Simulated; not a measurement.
# Y2As2O8, r2SCAN with spin-orbit coupling: a self-consistent calculation at fixed positions

Program: an electronic-structure code (development build), plane waves with its own PAW datasets. The cell is strained, with displaced atoms. It was generated, and needn't be a real material.

## Input

Lengths are in Å, energies in eV and positions fractional. Keys for the starting density, mixing and convergence are left out.

```yaml
crystal:
  lattice:
    - [-3.562293, 3.293168, 3.02082]
    - [3.465215, -3.484838, 3.124782]
    - [3.583029, 3.505574, -3.231477]
  atoms:
    - { symbol: "Y", position: [0.006018, 0.999576, 0.004879] }
    - { symbol: "Y", position: [0.746727, 0.252203, 0.497536] }
    - { symbol: As, position: [0.502022, 0.501272, 0.001562] }
    - { symbol: As, position: [0.248208, 0.744288, 0.49707] }
    - { symbol: O, position: [0.476297, 0.305149, 0.178448] }
    - { symbol: O, position: [0.055486, 0.374844, 0.323318] }
    - { symbol: O, position: [0.130837, 0.302762, 0.818102] }
    - { symbol: O, position: [0.048863, 0.724971, 0.677009] }
    - { symbol: O, position: [0.274891, 0.948724, 0.322125] }
    - { symbol: O, position: [0.705497, 0.522013, 0.826872] }
    - { symbol: O, position: [0.623984, 0.949209, 0.675765] }
    - { symbol: O, position: [0.700371, 0.882031, 0.182154] }
kpoints:
  mp_grid: { grid: [4, 4, 4], shift: [0.5, 0.0, 0.5] }
magnetization:
  noncollinear: true
  spin_orbit: true
scf:
  occupations: { method: fermi_dirac, width: 0.0364 }
hamiltonian:
  pseudopotentials: { kind: paw_fr }
  xc: r2scan
basis:
  ecutwfc: 500
```

## Result

- Free energy: -21989.9471 eV per cell, -1832.4956 eV per atom (its zero depends on the PAW datasets)
- Energy extrapolated to zero smearing: -21989.9471 eV per cell
- Valence electrons: 100
- k-points at the start of the run: 32
- Spin: spinor wavefunctions, with every site's spin moment under 0.01 μB

Electrons near each atom are the smooth valence density's integral over a sphere (radii in Å: Y 1.40, As 1.40, O 0.95). The spheres may overlap, only waves up to 11 Å⁻¹ are summed, and the values aren't ionic charges.

| Atom | Electrons |
|---|---|
| Y 1 | 9.23 |
| Y 2 | 9.27 |
| As 3 | 16.32 |
| As 4 | 16.32 |
| O 5 | 5.86 |
| O 6 | 5.86 |
| O 7 | 5.92 |
| O 8 | 5.79 |
| O 9 | 5.84 |
| O 10 | 5.79 |
| O 11 | 5.91 |
| O 12 | 5.81 |

Long-wave Fourier components of the smooth valence density, as the integral over the cell of the density times exp(-iG·r), in electrons:

| h k l | d, Å | Re | Im |
|---|---|---|---|
| 0 0 1 | 4.900 | -0.27 | -0.81 |
| 1 -1 0 | 4.878 | -0.09 | -0.28 |
| 0 1 -1 | 4.699 | -3.36 | -3.11 |
| 1 0 -1 | 4.699 | -3.47 | 3.34 |
| 0 1 0 | 4.558 | -4.30 | 3.65 |
| 1 0 0 | 4.417 | -3.73 | -4.00 |
| 1 -1 -1 | 3.523 | 41.1 | -0.58 |
| 1 -1 1 | 3.394 | 40.7 | -0.92 |
| 1 1 -1 | 3.067 | 0.24 | 0.03 |
| 1 0 -2 | 2.855 | -12.7 | -12.1 |
| 0 1 -2 | 2.820 | -12.7 | 13.1 |
| 1 -2 0 | 2.783 | -12.0 | 13.1 |
| 1 -2 1 | 2.780 | -13.1 | -12.3 |
| 2 -1 -1 | 2.780 | -13.6 | -13.5 |

This state isn't known to be the ground state.
